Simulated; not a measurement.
# Dy2Os4, PBE with spin-orbit coupling: a self-consistent calculation at fixed positions

Program: an electronic-structure code (development build), plane waves with its own PAW datasets. The cell is a known structure type with other elements put in, at an estimated volume. It was generated, and needn't be a real material.

## Input

Lengths are in Å, energies in eV and positions fractional. Keys for the starting density, mixing and convergence are left out.

```yaml
crystal:
  lattice:
    - [0.0, 3.775532, 3.775532]
    - [3.775532, 0.0, 3.775532]
    - [3.775532, 3.775532, 0.0]
  atoms:
    - { symbol: Dy, position: [0.0, 0.0, 0.0], spin: 5, spin_axis: [0.12541, -0.68343, 0.71916] }
    - { symbol: Dy, position: [0.25, 0.25, 0.25], spin: 5, spin_axis: [0.12541, -0.68343, 0.71916] }
    - { symbol: Os, position: [0.625, 0.625, 0.625], spin: 2, spin_axis: [0.12541, -0.68343, 0.71916] }
    - { symbol: Os, position: [0.125, 0.625, 0.625], spin: 2, spin_axis: [0.12541, -0.68343, 0.71916] }
    - { symbol: Os, position: [0.625, 0.625, 0.125], spin: 2, spin_axis: [0.12541, -0.68343, 0.71916] }
    - { symbol: Os, position: [0.625, 0.125, 0.625], spin: 2, spin_axis: [0.12541, -0.68343, 0.71916] }
kpoints:
  mp_grid: { grid: [4, 4, 4], shift: [0.0, 0.0, 0.0] }
magnetization:
  noncollinear: true
  spin_orbit: true
scf:
  occupations: { method: cold, width: 0.2476 }
hamiltonian:
  pseudopotentials: { kind: paw_fr }
  xc: pbe
basis:
  ecutwfc: 420
```

## Result

- Free energy: -66891.4833 eV per cell, -11148.5806 eV per atom (its zero depends on the PAW datasets)
- Energy extrapolated to zero smearing: -66891.4631 eV per cell
- Valence electrons: 104
- k-points at the start of the run: 36
- Spin: spinor wavefunctions
- Total spin moment of the cell: about (6.5, -0.9, 6.6) μB

Electrons near each atom are the smooth valence density's integral over a sphere (radii in Å: Dy 1.40, Os 1.40). The spheres may overlap, only waves up to 11 Å⁻¹ are summed, and the values aren't ionic charges. The spin moments are the program's own, under a smooth weight round each atom that overlaps its neighbours', so an atom can show some of a neighbour's spin and they needn't add up to the total.

| Atom | Electrons | Spin moment (x, y, z), μB |
|---|---|---|
| Dy 1 | 17.93 | 3.19, -0.46, 3.23 |
| Dy 2 | 17.93 | 3.19, -0.46, 3.23 |
| Os 3 | 15.00 | -0.02, 0.00, -0.02 |
| Os 4 | 15.00 | -0.02, 0.00, -0.02 |
| Os 5 | 15.00 | -0.03, 0.00, -0.03 |
| Os 6 | 15.00 | -0.02, 0.00, -0.02 |

Long-wave Fourier components of the smooth valence density, as the integral over the cell of the density times exp(-iG·r), in electrons:

| h k l | d, Å | Re | Im |
|---|---|---|---|
| 0 0 1 | 4.360 | -1.45 | 1.45 |
| 0 1 0 | 4.360 | -1.46 | 1.46 |
| 1 0 0 | 4.360 | -1.46 | 1.46 |
| 1 1 1 | 4.360 | -1.46 | -1.46 |
| 0 1 -1 | 2.670 | 22.8 | 0.00 |
| 1 0 -1 | 2.670 | 22.8 | 0.00 |
| 1 1 2 | 2.670 | 22.8 | 0.00 |
| 1 2 1 | 2.670 | 22.8 | 0.00 |
| 1 -1 0 | 2.670 | 22.8 | 0.00 |
| 2 1 1 | 2.670 | 22.8 | 0.00 |
| 0 1 2 | 2.277 | 18.9 | 18.9 |
| 0 2 1 | 2.277 | 18.9 | 18.9 |
| 1 0 2 | 2.277 | 18.9 | 18.9 |
| 1 1 -1 | 2.277 | 18.9 | -18.9 |

This state isn't known to be the ground state. An open f shell has many self-consistent states, and a run often ends in a higher one.
